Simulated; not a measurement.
# B4Pd4Ir4, a composed functional: a self-consistent calculation at fixed positions

Program: an electronic-structure code (development build), plane waves with its own PAW datasets. The cell matches entry 1511191 of the Crystallography Open Database, at 0.982 times its volume per atom.

## Input

Lengths are in Å, energies in eV and positions fractional. Keys for the starting density, mixing and convergence are left out.

```yaml
crystal:
  lattice:
    - [0.0, 4.35896, 3.290466]
    - [0.0, -4.35896, 3.290466]
    - [5.034845, 0.0, -3.290466]
  atoms:
    - { symbol: B, position: [0.698, 0.314, 0.966] }
    - { symbol: B, position: [0.348, 0.732, 0.034] }
    - { symbol: B, position: [0.482, 0.598, 0.534] }
    - { symbol: B, position: [0.064, 0.948, 0.466] }
    - { symbol: Pd, position: [0.8667, 0.53984, 0.73014] }
    - { symbol: Pd, position: [0.8097, 0.13656, 0.26986] }
    - { symbol: Pd, position: [0.88656, 0.0597, 0.76986] }
    - { symbol: Pd, position: [0.28984, 0.1167, 0.23014] }
    - { symbol: Ir, position: [0.64864, 0.6168, 0.26544] }
    - { symbol: Ir, position: [0.35136, 0.3832, 0.73456] }
    - { symbol: Ir, position: [0.1332, 0.60136, 0.23456] }
    - { symbol: Ir, position: [0.3668, 0.89864, 0.76544] }
kpoints:
  mp_grid: { grid: [4, 4, 4], shift: [0.0, 0.0, 0.0] }
magnetization:
  spin_polarized: false
scf:
  occupations: { method: tetrahedron }
  lower_state_search: "off"
hamiltonian:
  pseudopotentials: { kind: paw }
  xc: { exchange: r2scan, correlation: pbe }
basis:
  ecutwfc: 500
```

## Result

- Free energy: -76358.0642 eV per cell, -6363.1720 eV per atom (its zero depends on the PAW datasets)
- Valence electrons: 152
- k-points at the start of the run: 18
- Spin: not polarised

Electrons near each atom are the smooth valence density's integral over a sphere (radii in Å: B 1.15, Pd 1.40, Ir 1.40). The spheres may overlap, only waves up to 11 Å⁻¹ are summed, and the values aren't ionic charges.

| Atom | Electrons |
|---|---|
| B 1 | 3.34 |
| B 2 | 3.34 |
| B 3 | 3.34 |
| B 4 | 3.34 |
| Pd 5 | 17.54 |
| Pd 6 | 17.54 |
| Pd 7 | 17.54 |
| Pd 8 | 17.54 |
| Ir 9 | 16.47 |
| Ir 10 | 16.47 |
| Ir 11 | 16.47 |
| Ir 12 | 16.47 |

Long-wave Fourier components of the smooth valence density, as its integral over the cell times exp(-iG·r), in electrons:

| h k l | d, Å | Re | Im |
|---|---|---|---|
| 0 1 0 | 4.657 | -0.51 | -4.89 |
| 0 1 -1 | 4.657 | 4.89 | -0.51 |
| 1 0 0 | 4.657 | 4.89 | -0.51 |
| 1 0 -1 | 4.657 | -0.51 | -4.89 |
| 1 -1 1 | 3.296 | -5.70 | 0.00 |
| 1 -1 -1 | 3.296 | -5.70 | 0.00 |
| 0 1 1 | 2.828 | 1.88 | -2.00 |
| 0 1 -2 | 2.828 | -2.00 | -1.88 |
| 1 0 1 | 2.828 | -2.00 | -1.88 |
| 1 0 -2 | 2.828 | 1.88 | -2.00 |
| 1 1 0 | 2.754 | 3.34 | -6.07 |
| 1 1 -2 | 2.754 | 3.34 | -6.07 |
| 0 2 -1 | 2.626 | 39.3 | -16.4 |
| 2 0 -1 | 2.626 | 39.3 | -16.4 |

This state isn't known to be the ground state.
